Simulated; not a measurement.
# Cs2PdCl4, r2SCAN: a self-consistent calculation at fixed positions

Program: an electronic-structure code (development build), plane waves with its own PAW datasets. The cell is strained, with displaced atoms. It was generated, and needn't be a real material.

## Input

Lengths are in Å, energies in eV and positions fractional. Keys for the starting density, mixing and convergence are left out.

```yaml
crystal:
  lattice:
    - [7.352765, -0.068733, -0.069187]
    - [-0.068733, 7.528362, 0.091912]
    - [-0.043656, 0.057995, 4.622768]
  atoms:
    - { symbol: Cs, position: [0.008725, 0.490874, 0.483148] }
    - { symbol: Cs, position: [0.502182, 0.991114, 0.512634] }
    - { symbol: Pd, position: [0.992144, 0.019656, 0.998848] }
    - { symbol: Cl, position: [0.221738, 0.216049, 0.002014] }
    - { symbol: Cl, position: [0.788615, 0.230687, 0.989604] }
    - { symbol: Cl, position: [0.764765, 0.779831, 0.99695] }
    - { symbol: Cl, position: [0.225226, 0.795356, 0.991687] }
kpoints:
  mp_grid: { grid: [3, 3, 4], shift: [0.0, 0.5, 0.0] }
magnetization:
  spin_polarized: false
scf:
  occupations: { method: fermi_dirac }
  lower_state_search: "off"
hamiltonian:
  pseudopotentials: { kind: paw }
  xc: r2scan
basis:
  ecutwfc: 500
```

## Result

- Free energy: -22702.9475 eV per cell, -3243.2782 eV per atom (its zero depends on the PAW datasets)
- Energy extrapolated to zero smearing: -22702.9475 eV per cell
- Valence electrons: 64
- k-points at the start of the run: 19
- Spin: not polarised

Electrons near each atom are the smooth valence density's integral over a sphere (radii in Å: Cs 1.40, Pd 1.40, Cl 1.28). The spheres may overlap, only waves up to 11 Å⁻¹ are summed, and the values aren't ionic charges.

| Atom | Electrons |
|---|---|
| Cs 1 | 6.69 |
| Cs 2 | 6.70 |
| Pd 3 | 17.41 |
| Cl 4 | 6.30 |
| Cl 5 | 6.32 |
| Cl 6 | 6.22 |
| Cl 7 | 6.22 |

Long-wave Fourier components of the smooth valence density, as its integral over the cell times exp(-iG·r), in electrons:

| h k l | d, Å | Re | Im |
|---|---|---|---|
| 0 1 0 | 7.526 | 21.6 | -2.17 |
| 1 0 0 | 7.351 | 20.7 | 0.49 |
| 1 -1 0 | 5.307 | 3.91 | 3.68 |
| 1 1 0 | 5.212 | 3.77 | -3.41 |
| 0 0 1 | 4.621 | 25.2 | 0.62 |
| 0 1 1 | 3.982 | 17.3 | -0.71 |
| 1 0 -1 | 3.945 | 17.0 | 1.46 |
| 0 1 -1 | 3.896 | 17.3 | -2.80 |
| 1 0 1 | 3.880 | 16.4 | 0.20 |
| 0 2 0 | 3.763 | 4.87 | -1.16 |
| 2 0 0 | 3.675 | 4.72 | 0.70 |
| 1 -1 -1 | 3.539 | 21.3 | 1.72 |
| 1 1 1 | 3.464 | 20.8 | -1.61 |
| 1 1 -1 | 3.451 | 20.6 | -2.91 |

This state isn't known to be the ground state.
